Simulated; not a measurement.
# O20Ca5Ge5Li10, a composed functional: a self-consistent calculation at fixed positions

Program: an electronic-structure code (development build), plane waves with its own PAW datasets. The cell is a slab in vacuum. It was generated, and needn't be a real material.

## Input

Lengths are in Å, energies in eV and positions fractional. Keys for the starting density, mixing and convergence are left out.

```yaml
crystal:
  lattice:
    - [4.822206, 0.0, 0.0]
    - [-2.190728, -4.119298, 0.0]
    - [0.0, 0.0, 36.52198817]
  atoms:
    - { symbol: O, position: [0.157919, 0.246709, 0.27784659] }
    - { symbol: O, position: [0.788864, 0.622289, 0.38802777] }
    - { symbol: O, position: [0.398084, 0.998679, 0.50036588] }
    - { symbol: O, position: [0.0035, 0.359393, 0.609892] }
    - { symbol: O, position: [0.633607, 0.768615, 0.72374685] }
    - { symbol: O, position: [0.576124, 0.031316, 0.24174694] }
    - { symbol: O, position: [0.190164, 0.405008, 0.35535839] }
    - { symbol: O, position: [0.815802, 0.788264, 0.466773] }
    - { symbol: O, position: [0.428813, 0.166919, 0.57708253] }
    - { symbol: O, position: [0.055327, 0.538909, 0.68957482] }
    - { symbol: O, position: [0.923315, 0.699579, 0.23273651] }
    - { symbol: O, position: [0.53724, 0.082672, 0.34508792] }
    - { symbol: O, position: [0.144162, 0.436295, 0.45532154] }
    - { symbol: O, position: [0.773844, 0.828284, 0.56653344] }
    - { symbol: O, position: [0.380647, 0.215072, 0.67688367] }
    - { symbol: O, position: [0.740834, 0.656659, 0.31138391] }
    - { symbol: O, position: [0.371003, 0.039378, 0.42348879] }
    - { symbol: O, position: [0.966719, 0.401197, 0.53287169] }
    - { symbol: O, position: [0.602213, 0.786653, 0.64533815] }
    - { symbol: O, position: [0.200609, 0.162701, 0.75567038] }
    - { symbol: Ca, position: [0.248879, 0.743773, 0.29413393] }
    - { symbol: Ca, position: [0.877069, 0.133721, 0.40544053] }
    - { symbol: Ca, position: [0.487848, 0.504284, 0.51666653] }
    - { symbol: Ca, position: [0.100317, 0.884633, 0.62802478] }
    - { symbol: Ca, position: [0.711539, 0.259955, 0.73999584] }
    - { symbol: Ge, position: [0.950267, 0.070662, 0.2374503] }
    - { symbol: Ge, position: [0.564006, 0.449121, 0.35078626] }
    - { symbol: Ge, position: [0.185202, 0.8292, 0.46096353] }
    - { symbol: Ge, position: [0.780475, 0.191687, 0.57129732] }
    - { symbol: Ge, position: [0.417412, 0.572422, 0.68302732] }
    - { symbol: Li, position: [0.584131, 0.406195, 0.26679114] }
    - { symbol: Li, position: [0.214998, 0.773859, 0.377906] }
    - { symbol: Li, position: [0.833361, 0.152454, 0.48848397] }
    - { symbol: Li, position: [0.450685, 0.547706, 0.59908464] }
    - { symbol: Li, position: [0.069501, 0.925361, 0.7124887] }
    - { symbol: Li, position: [0.903068, 0.087172, 0.32336208] }
    - { symbol: Li, position: [0.536362, 0.480337, 0.43566262] }
    - { symbol: Li, position: [0.137475, 0.857604, 0.54697862] }
    - { symbol: Li, position: [0.758132, 0.239105, 0.65571349] }
    - { symbol: Li, position: [0.366769, 0.608842, 0.76726349] }
kpoints:
  mp_grid: { grid: [4, 5, 1], shift: [0.0, 0.5, 0.0] }
magnetization:
  spin_polarized: false
scf:
  occupations: { method: fermi_dirac }
  lower_state_search: "off"
hamiltonian:
  pseudopotentials: { kind: paw }
  xc: { exchange: { b88: 0.66, rpw86: 0.34 }, correlation: lyp }
efield:
  axis: 3
  dipole_correction: true
basis:
  ecutwfc: 420
```

## Result

- Free energy: -44206.2897 eV per cell, -1105.1572 eV per atom (its zero depends on the PAW datasets)
- Energy extrapolated to zero smearing: -44206.2894 eV per cell
- Valence electrons: 270
- k-points at the start of the run: 11
- Spin: not polarised

Electrons near each atom are the smooth valence density's integral over a sphere (radii in Å: O 0.95, Ca 1.40, Ge 1.40, Li 1.40). The spheres may overlap, only waves up to 11 Å⁻¹ are summed, and the values aren't ionic charges.

| Atom | Electrons |
|---|---|
| O 1 | 5.80 |
| O 2 | 5.87 |
| O 3 | 5.84 |
| O 4 | 5.84 |
| O 5 | 5.78 |
| O 6 | 5.69 |
| O 7 | 5.85 |
| O 8 | 5.87 |
| O 9 | 5.91 |
| O 10 | 5.85 |
| O 11 | 5.69 |
| O 12 | 5.89 |
| O 13 | 5.82 |
| O 14 | 5.89 |
| O 15 | 5.95 |
| O 16 | 5.85 |
| O 17 | 5.87 |
| O 18 | 5.85 |
| O 19 | 5.87 |
| O 20 | 5.59 |
| Ca 21 | 8.59 |
| Ca 22 | 8.64 |
| Ca 23 | 8.61 |
| Ca 24 | 8.59 |
| Ca 25 | 8.57 |
| Ge 26 | 14.57 |
| Ge 27 | 15.85 |
| Ge 28 | 15.57 |
| Ge 29 | 15.95 |
| Ge 30 | 15.96 |
| Li 31 | 3.89 |
| Li 32 | 4.08 |
| Li 33 | 4.24 |
| Li 34 | 3.96 |
| Li 35 | 4.03 |
| Li 36 | 4.16 |
| Li 37 | 4.11 |
| Li 38 | 4.18 |
| Li 39 | 3.96 |
| Li 40 | 3.16 |

Long-wave Fourier components of the smooth valence density, as its integral over the cell times exp(-iG·r), in electrons:

| h k l | d, Å | Re | Im |
|---|---|---|---|
| 0 0 1 | 36.522 | -152 | -9.68 |
| 0 0 2 | 18.261 | -25.7 | -3.60 |
| 0 0 3 | 12.174 | 41.7 | 8.46 |
| 0 0 4 | 9.130 | 23.8 | 7.58 |
| 0 0 5 | 7.304 | -16.4 | -6.27 |
| 0 0 6 | 6.087 | -18.6 | -13.3 |
| 0 0 7 | 5.217 | 3.38 | 4.99 |
| 0 0 8 | 4.565 | 5.82 | 26.3 |
| 1 0 0 | 4.258 | -1.73 | 4.27 |
| 1 0 1 | 4.229 | 9.51 | -14.1 |
| 1 0 -1 | 4.229 | -2.69 | 13.0 |
| 1 0 2 | 4.146 | 9.39 | -5.82 |
| 1 0 -2 | 4.146 | -1.60 | 1.51 |
| 0 1 0 | 4.119 | 2.35 | -6.18 |

This state isn't known to be the ground state.
